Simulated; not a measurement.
# Au2Ag2Te8, r2SCAN: a self-consistent calculation at fixed positions

Program: an electronic-structure code (development build), plane waves with its own PAW datasets. The cell is a slab in vacuum. It was generated, and needn't be a real material.

## Input

Lengths are in Å, energies in eV and positions fractional. Keys for the starting density, mixing and convergence are left out.

```yaml
crystal:
  lattice:
    - [8.827235, 0.0, 0.0]
    - [3.107245, 9.49029, 0.0]
    - [0.0, 0.0, 20.4157879]
  atoms:
    - { symbol: Au, position: [0.039432, 0.930483, 0.46158337] }
    - { symbol: Au, position: [0.610375, 0.299894, 0.54289991] }
    - { symbol: Ag, position: [0.237223, 0.219974, 0.41634445] }
    - { symbol: Ag, position: [0.766876, 0.638514, 0.48736873] }
    - { symbol: Te, position: [0.090553, 0.492528, 0.58015922] }
    - { symbol: Te, position: [0.559051, 0.596739, 0.58365555] }
    - { symbol: Te, position: [0.021407, 0.218101, 0.50679027] }
    - { symbol: Te, position: [0.507595, 0.153029, 0.5107354] }
    - { symbol: Te, position: [0.326879, 0.754887, 0.56200003] }
    - { symbol: Te, position: [0.285546, 0.524156, 0.47058327] }
    - { symbol: Te, position: [0.822393, 0.912205, 0.53328917] }
    - { symbol: Te, position: [0.72797, 0.462489, 0.43670693] }
kpoints:
  mp_grid: { grid: [2, 2, 1], shift: [0.5, 0.5, 0.0] }
magnetization:
  spin_polarized: false
scf:
  occupations: { method: fermi_dirac }
  lower_state_search: "off"
hamiltonian:
  pseudopotentials: { kind: paw }
  xc: r2scan
efield:
  axis: 3
  dipole_correction: true
  amplitude: 0.146
basis:
  ecutwfc: 500
```

## Result

- Free energy: -97480.6140 eV per cell, -8123.3845 eV per atom (its zero depends on the PAW datasets)
- Energy extrapolated to zero smearing: -97480.4718 eV per cell
- Valence electrons: 204
- k-points at the start of the run: 2
- Spin: not polarised

Electrons near each atom are the smooth valence density's integral over a sphere (radii in Å: Au 1.40, Ag 1.40, Te 1.40). The spheres may overlap, only waves up to 11 Å⁻¹ are summed, and the values aren't ionic charges.

| Atom | Electrons |
|---|---|
| Au 1 | 17.80 |
| Au 2 | 18.32 |
| Ag 3 | 17.91 |
| Ag 4 | 18.37 |
| Te 5 | 13.92 |
| Te 6 | 14.44 |
| Te 7 | 13.93 |
| Te 8 | 14.68 |
| Te 9 | 14.37 |
| Te 10 | 13.96 |
| Te 11 | 14.06 |
| Te 12 | 14.34 |

Long-wave Fourier components of the smooth valence density, as its integral over the cell times exp(-iG·r), in electrons:

| h k l | d, Å | Re | Im |
|---|---|---|---|
| 0 0 1 | 20.416 | -190 | 7.06 |
| 0 0 2 | 10.208 | 154 | -11.8 |
| 0 1 0 | 9.490 | -29.4 | -11.0 |
| 0 1 1 | 8.606 | 13.2 | 2.80 |
| 0 1 -1 | 8.606 | 37.2 | 17.7 |
| 1 0 0 | 8.389 | -0.13 | 3.63 |
| 1 0 1 | 7.760 | -5.58 | -15.3 |
| 1 0 -1 | 7.760 | 4.42 | 4.00 |
| 1 1 0 | 7.560 | 10.8 | -1.37 |
| 1 1 1 | 7.090 | -16.5 | 7.82 |
| 1 1 -1 | 7.090 | -5.43 | -8.84 |
| 0 1 2 | 6.950 | 5.09 | 3.29 |
| 0 1 -2 | 6.950 | -33.3 | -19.7 |
| 0 0 3 | 6.805 | -104 | 13.0 |

This state isn't known to be the ground state.
